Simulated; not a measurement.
# Pb2CoTeO6, PBE: a self-consistent calculation at fixed positions

Program: an electronic-structure code (development build), plane waves with its own PAW datasets. The cell is strained, with displaced atoms. It was generated, and needn't be a real material.

## Input

Lengths are in Å, energies in eV and positions fractional. Keys for the starting density, mixing and convergence are left out.

```yaml
crystal:
  lattice:
    - [-2.897406, 2.822228, 4.059843]
    - [2.833073, -2.883423, 4.057623]
    - [2.981477, 2.967495, -4.103127]
  atoms:
    - { symbol: Pb, position: [0.295083, 0.754969, 0.517593] }
    - { symbol: Pb, position: [0.748115, 0.262496, 0.496108] }
    - { symbol: Co, position: [0.997032, 0.972286, 0.991018] }
    - { symbol: Te, position: [0.498266, 0.477213, 0.965094] }
    - { symbol: O, position: [0.286439, 0.281446, 0.551258] }
    - { symbol: O, position: [0.24563, 0.764578, 0.002816] }
    - { symbol: O, position: [0.712254, 0.68249, 0.431708] }
    - { symbol: O, position: [0.761025, 0.29663, 0.007271] }
    - { symbol: O, position: [0.26842, 0.265674, 0.002522] }
    - { symbol: O, position: [0.713369, 0.739254, 0.986754] }
kpoints:
  mp_grid: { grid: [4, 4, 4], shift: [0.0, 0.5, 0.5] }
magnetization:
  spin_polarized: false
scf:
  occupations: { method: fermi_dirac }
  lower_state_search: "off"
hamiltonian:
  pseudopotentials: { kind: paw }
  xc: pbe
basis:
  ecutwfc: 420
```

## Result

- Free energy: -39315.3561 eV per cell, -3931.5356 eV per atom (its zero depends on the PAW datasets)
- Energy extrapolated to zero smearing: -39315.2515 eV per cell
- Valence electrons: 97
- k-points at the start of the run: 32
- Spin: not polarised

Electrons near each atom are the smooth valence density's integral over a sphere (radii in Å: Pb 1.40, Co 1.39, Te 1.40, O 0.95). The spheres may overlap, only waves up to 11 Å⁻¹ are summed, and the values aren't ionic charges.

| Atom | Electrons |
|---|---|
| Pb 1 | 11.72 |
| Pb 2 | 11.72 |
| Co 3 | 16.45 |
| Te 4 | 15.88 |
| O 5 | 5.85 |
| O 6 | 5.62 |
| O 7 | 5.65 |
| O 8 | 5.77 |
| O 9 | 5.65 |
| O 10 | 5.75 |

Long-wave Fourier components of the smooth valence density, as its integral over the cell times exp(-iG·r), in electrons:

| h k l | d, Å | Re | Im |
|---|---|---|---|
| 1 0 -1 | 4.760 | 1.89 | 1.78 |
| 0 1 -1 | 4.745 | 2.31 | 2.69 |
| 0 1 0 | 4.691 | -3.30 | 0.71 |
| 1 0 0 | 4.680 | -4.28 | 0.42 |
| 0 0 1 | 4.161 | 17.3 | 3.62 |
| 1 1 -1 | 4.058 | 16.6 | 2.67 |
| 1 -1 0 | 4.043 | 16.7 | -4.32 |
| 1 1 -2 | 2.937 | 26.5 | -4.23 |
| 1 -1 -1 | 2.906 | 27.0 | -6.39 |
| 1 -1 1 | 2.894 | 26.3 | -1.98 |
| 1 1 0 | 2.874 | 27.1 | -2.01 |
| 2 0 -1 | 2.865 | 25.9 | -6.07 |
| 0 2 -1 | 2.864 | 26.1 | 8.21 |
| 1 0 -2 | 2.515 | 7.52 | 1.84 |

This state isn't known to be the ground state.
